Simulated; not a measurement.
# GeMn3N, HSE06: a self-consistent calculation at fixed positions

Program: an electronic-structure code (development build), plane waves with its own PAW datasets. The cell is a known structure type with other elements put in, at an estimated volume. It was generated, and needn't be a real material.

## Input

Lengths are in Å, energies in eV and positions fractional. Keys for the starting density, mixing and convergence are left out.

```yaml
crystal:
  lattice:
    - [3.884074, 0.0, 0.0]
    - [0.0, 3.884074, 0.0]
    - [0.0, 0.0, 3.884074]
  atoms:
    - { symbol: Ge, position: [0.0, 0.0, 0.0], spin: 0.0 }
    - { symbol: Mn, position: [0.0, 0.5, 0.5], spin: 4.5 }
    - { symbol: Mn, position: [0.5, 0.0, 0.5], spin: 4.5 }
    - { symbol: Mn, position: [0.5, 0.5, 0.0], spin: 4.5 }
    - { symbol: "N", position: [0.5, 0.5, 0.5], spin: 0.0 }
kpoints:
  mp_grid: { grid: [5, 5, 5], shift: [0, 0, 0] }
magnetization:
  spin_polarized: true
scf:
  occupations: { method: fermi_dirac }
hamiltonian:
  pseudopotentials: { kind: paw }
  xc: hse06
basis:
  ecutwfc: 420
```

## Result

- Free energy: -16374.5804 eV per cell, -3274.9161 eV per atom (its zero depends on the PAW datasets)
- Energy extrapolated to zero smearing: -16374.5641 eV per cell
- Valence electrons: 64
- k-points at the start of the run: 10
- Spin: collinear
- Total spin moment of the cell: about 3.7 μB

Electrons near each atom are the smooth valence density's integral over a sphere (radii in Å: Ge 1.40, Mn 1.40, N 1.02). The spheres may overlap, only waves up to 11 Å⁻¹ are summed, and the values aren't ionic charges. The spin moments are the program's own, from other spheres that don't overlap.

| Atom | Electrons | Spin moment, μB |
|---|---|---|
| Ge 1 | 13.27 | -0.07 |
| Mn 2 | 14.96 | -3.32 |
| Mn 3 | 14.96 | 3.29 |
| Mn 4 | 14.96 | 3.29 |
| N 5 | 5.32 | -0.02 |

Long-wave Fourier components of the smooth valence density, as its integral over the cell times exp(-iG·r), in electrons:

| h k l | d, Å | Re | Im |
|---|---|---|---|
| 0 0 1 | 3.884 | -4.78 | 0.00 |
| 0 1 0 | 3.884 | -4.78 | 0.00 |
| 1 0 0 | 3.884 | -4.74 | 0.00 |
| 0 1 1 | 2.747 | 2.54 | 0.00 |
| 0 1 -1 | 2.747 | 2.54 | 0.00 |
| 1 0 1 | 2.747 | 2.56 | 0.00 |
| 1 0 -1 | 2.747 | 2.56 | 0.00 |
| 1 1 0 | 2.747 | 2.56 | 0.00 |
| 1 -1 0 | 2.747 | 2.56 | 0.00 |
| 1 1 1 | 2.243 | 30.6 | 0.00 |
| 1 1 -1 | 2.243 | 30.6 | 0.00 |
| 1 -1 1 | 2.243 | 30.6 | 0.00 |
| 1 -1 -1 | 2.243 | 30.6 | 0.00 |
| 0 0 2 | 1.942 | 31.0 | 0.00 |

This state isn't known to be the ground state.
